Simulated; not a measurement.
# CaMg2Sb2, r2SCAN: a self-consistent calculation at fixed positions

Program: an electronic-structure code (development build), plane waves with its own PAW datasets. The cell is a known structure type with other elements put in, at an estimated volume, with no exact symmetry. It was generated, and needn't be a real material.

## Input

Lengths are in Å, energies in eV and positions fractional. Keys for the starting density, mixing and convergence are left out.

```yaml
crystal:
  lattice:
    - [4.75022262, 0.00033477, 0.04269497]
    - [-2.37482104, 4.06035911, -0.0166354]
    - [0.06944836, 0.00885071, 7.72240915]
  atoms:
    - { symbol: Ca, position: [0.982777, 0.988838, 0.001507] }
    - { symbol: Mg, position: [0.306036, 0.668412, 0.61877] }
    - { symbol: Mg, position: [0.638486, 0.345678, 0.384801] }
    - { symbol: Sb, position: [0.372939, 0.670877, 0.245643] }
    - { symbol: Sb, position: [0.665213, 0.346504, 0.778255] }
kpoints:
  mp_grid: { grid: [5, 5, 3], shift: [0.0, 0.5, 0.0] }
magnetization:
  spin_polarized: false
scf:
  occupations: { method: fermi_dirac }
  lower_state_search: "off"
hamiltonian:
  pseudopotentials: { kind: paw }
  xc: r2scan
basis:
  ecutwfc: 500
```

## Result

- Free energy: -18676.7968 eV per cell, -3735.3594 eV per atom (its zero depends on the PAW datasets)
- Energy extrapolated to zero smearing: -18676.7967 eV per cell
- Valence electrons: 60
- k-points at the start of the run: 38
- Spin: not polarised

Electrons near each atom are the smooth valence density's integral over a sphere (radii in Å: Ca 1.40, Mg 1.40, Sb 1.40). The spheres may overlap, only waves up to 11 Å⁻¹ are summed, and the values aren't ionic charges.

| Atom | Electrons |
|---|---|
| Ca 1 | 8.34 |
| Mg 2 | 8.80 |
| Mg 3 | 8.84 |
| Sb 4 | 13.28 |
| Sb 5 | 13.24 |

Long-wave Fourier components of the smooth valence density, as the integral over the cell of the density times exp(-iG·r), in electrons:

| h k l | d, Å | Re | Im |
|---|---|---|---|
| 0 0 1 | 7.721 | -2.08 | -0.13 |
| 1 0 0 | 4.100 | -14.5 | 1.01 |
| 1 -1 0 | 4.100 | -8.34 | -0.79 |
| 0 1 0 | 4.061 | -13.1 | 1.50 |
| 0 0 2 | 3.861 | -12.6 | 3.01 |
| 1 0 1 | 3.647 | 3.38 | 6.44 |
| 1 -1 1 | 3.643 | 21.1 | -3.20 |
| 1 -1 -1 | 3.600 | 0.36 | 3.36 |
| 0 1 1 | 3.597 | 19.8 | -1.57 |
| 1 0 -1 | 3.596 | 18.2 | -0.52 |
| 0 1 -1 | 3.591 | 2.43 | -0.35 |
| 1 0 2 | 2.834 | 0.00 | -3.40 |
| 1 -1 2 | 2.831 | 25.4 | 0.42 |
| 0 1 2 | 2.801 | 27.2 | -2.79 |

This state isn't known to be the ground state.
